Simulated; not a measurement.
# Na2Se2Be2, r2SCAN: a self-consistent calculation at fixed positions

Program: an electronic-structure code (development build), plane waves with its own PAW datasets. The cell is a known structure type with other elements put in, then strained and with its atoms displaced. It was generated, and needn't be a real material.

## Input

Lengths are in Å, energies in eV and positions fractional. Keys for the starting density, mixing and convergence are left out.

```yaml
crystal:
  lattice:
    - [3.813781, 0.063612, -0.048857]
    - [0.063612, 4.466222, -0.061657]
    - [-0.079179, -0.099924, 6.759653]
  atoms:
    - { symbol: Na, position: [0.263466, 0.24766, 0.624628] }
    - { symbol: Na, position: [0.734321, 0.785793, 0.323539] }
    - { symbol: Se, position: [0.250877, 0.247078, 0.190352] }
    - { symbol: Se, position: [0.735289, 0.816345, 0.77612] }
    - { symbol: Be, position: [0.770357, 0.191121, 0.964557] }
    - { symbol: Be, position: [0.187977, 0.766366, 0.028625] }
kpoints:
  mp_grid: { grid: [5, 4, 3], shift: [0.5, 0.5, 0.0] }
magnetization:
  spin_polarized: false
scf:
  occupations: { method: methfessel_paxton, width: 0.2437 }
  lower_state_search: "off"
hamiltonian:
  pseudopotentials: { kind: paw }
  xc: r2scan
basis:
  ecutwfc: 500
```

## Result

- Free energy: -14121.0851 eV per cell, -2353.5142 eV per atom (its zero depends on the PAW datasets)
- Energy extrapolated to zero smearing: -14121.0787 eV per cell
- Valence electrons: 54
- k-points at the start of the run: 30
- Spin: not polarised

Electrons near each atom are the smooth valence density's integral over a sphere (radii in Å: Na 1.40, Se 1.40, Be 1.31). The spheres may overlap, only waves up to 11 Å⁻¹ are summed, and the values aren't ionic charges.

| Atom | Electrons |
|---|---|
| Na 1 | 8.29 |
| Na 2 | 8.37 |
| Se 3 | 15.11 |
| Se 4 | 15.17 |
| Be 5 | 1.88 |
| Be 6 | 1.62 |

Long-wave Fourier components of the smooth valence density, as its integral over the cell times exp(-iG·r), in electrons:

| h k l | d, Å | Re | Im |
|---|---|---|---|
| 0 0 1 | 6.756 | 1.32 | -0.70 |
| 0 1 0 | 4.463 | 7.95 | -1.19 |
| 1 0 0 | 3.812 | -2.08 | 0.05 |
| 0 1 -1 | 3.773 | 11.3 | -4.07 |
| 0 1 1 | 3.677 | -10.3 | 2.74 |
| 0 0 2 | 3.378 | -22.8 | -5.61 |
| 1 0 -1 | 3.354 | 12.5 | 0.40 |
| 1 0 1 | 3.286 | -10.7 | -1.28 |
| 1 1 0 | 2.943 | -33.2 | 4.86 |
| 1 -1 0 | 2.856 | 31.7 | 6.33 |
| 1 1 -1 | 2.735 | 5.67 | -1.15 |
| 0 1 -2 | 2.731 | 16.1 | -7.43 |
| 1 1 1 | 2.662 | -0.23 | 1.09 |
| 0 1 2 | 2.658 | -25.3 | -2.85 |

This state isn't known to be the ground state.
